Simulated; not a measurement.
# C2N3SeH7, PBE: a self-consistent calculation at fixed positions

Program: an electronic-structure code (development build), plane waves with its own PAW datasets. The system is an isolated atom, molecule or cluster in a periodic box.

## Input

Lengths are in Å, energies in eV and positions fractional. Keys for the starting density, mixing and convergence are left out.

```yaml
crystal:
  lattice:
    - [13.596774, 0.0, 0.0]
    - [0.0, 12.577099, 0.0]
    - [0.0, 0.0, 14.364705]
  atoms:
    - { symbol: C, position: [0.589557319, 0.569546337, 0.533047306] }
    - { symbol: "N", position: [0.490112782, 0.609933326, 0.52380781] }
    - { symbol: C, position: [0.431379663, 0.555328841, 0.592601727] }
    - { symbol: Se, position: [0.443040551, 0.589474678, 0.405792697] }
    - { symbol: "N", position: [0.45400047, 0.441601457, 0.409379569] }
    - { symbol: "N", position: [0.523993441, 0.390066674, 0.37022899] }
    - { symbol: H, position: [0.585489531, 0.484305872, 0.52048852] }
    - { symbol: H, position: [0.621817192, 0.578981428, 0.600983399] }
    - { symbol: H, position: [0.639185946, 0.60688716, 0.485462641] }
    - { symbol: H, position: [0.360814054, 0.582968102, 0.586283462] }
    - { symbol: H, position: [0.458445794, 0.568601471, 0.658474901] }
    - { symbol: H, position: [0.434198367, 0.469673735, 0.56967024] }
    - { symbol: H, position: [0.579968655, 0.428925008, 0.341525099] }
kpoints:
  mp_grid: { grid: [1, 1, 1], shift: [0.0, 0.0, 0.0] }
magnetization:
  spin_polarized: true
scf:
  occupations: { method: fermi_dirac }
hamiltonian:
  pseudopotentials: { kind: paw }
  xc: pbe
total_charge: 1
basis:
  ecutwfc: 420
```

## Result

- Free energy: -7225.2509 eV per cell, -555.7885 eV per atom (its zero depends on the PAW datasets)
- Energy extrapolated to zero smearing: -7225.2218 eV per cell
- Valence electrons: 45
- k-points at the start of the run: 1
- Spin: collinear
- Total spin moment of the cell: about 1.0 μB

Electrons near each atom are the smooth valence density's integral over a sphere (radii in Å: C 1.06, N 1.02, Se 1.40, H 0.66). The spheres may overlap, only waves up to 11 Å⁻¹ are summed, and the values aren't ionic charges. The spin moments are the program's own, from other spheres that don't overlap.

| Atom | Electrons | Spin moment, μB |
|---|---|---|
| C 1 | 4.79 | 0.00 |
| N 2 | 5.33 | 0.13 |
| C 3 | 4.85 | 0.01 |
| Se 4 | 15.38 | 0.06 |
| N 5 | 5.17 | 0.12 |
| N 6 | 5.32 | 0.03 |
| H 7 | 0.88 | 0.01 |
| H 8 | 0.88 | 0.00 |
| H 9 | 0.90 | 0.00 |
| H 10 | 0.96 | 0.00 |
| H 11 | 0.95 | 0.00 |
| H 12 | 0.83 | 0.01 |
| H 13 | 0.98 | 0.02 |

Long-wave Fourier components of the smooth valence density, as its integral over the cell times exp(-iG·r), in electrons:

| h k l | d, Å | Re | Im |
|---|---|---|---|
| 0 0 1 | 14.365 | -37.3 | -9.54 |
| 1 0 0 | 13.597 | -40.6 | -5.03 |
| 0 1 0 | 12.577 | -37.7 | 10.6 |
| 1 0 1 | 9.875 | 31.6 | 13.1 |
| 1 0 -1 | 9.875 | 35.6 | -5.37 |
| 0 1 1 | 9.463 | 30.2 | -2.30 |
| 0 1 -1 | 9.463 | 32.4 | -17.3 |
| 1 1 0 | 9.233 | 36.4 | -4.81 |
| 1 -1 0 | 9.233 | 31.5 | 13.5 |
| 1 1 1 | 7.767 | -27.1 | -3.58 |
| 1 1 -1 | 7.767 | -32.5 | 14.0 |
| 1 -1 1 | 7.767 | -25.7 | -17.8 |
| 1 -1 -1 | 7.767 | -27.0 | -6.04 |
| 0 0 2 | 7.182 | 18.8 | 13.6 |

This state isn't known to be the ground state.
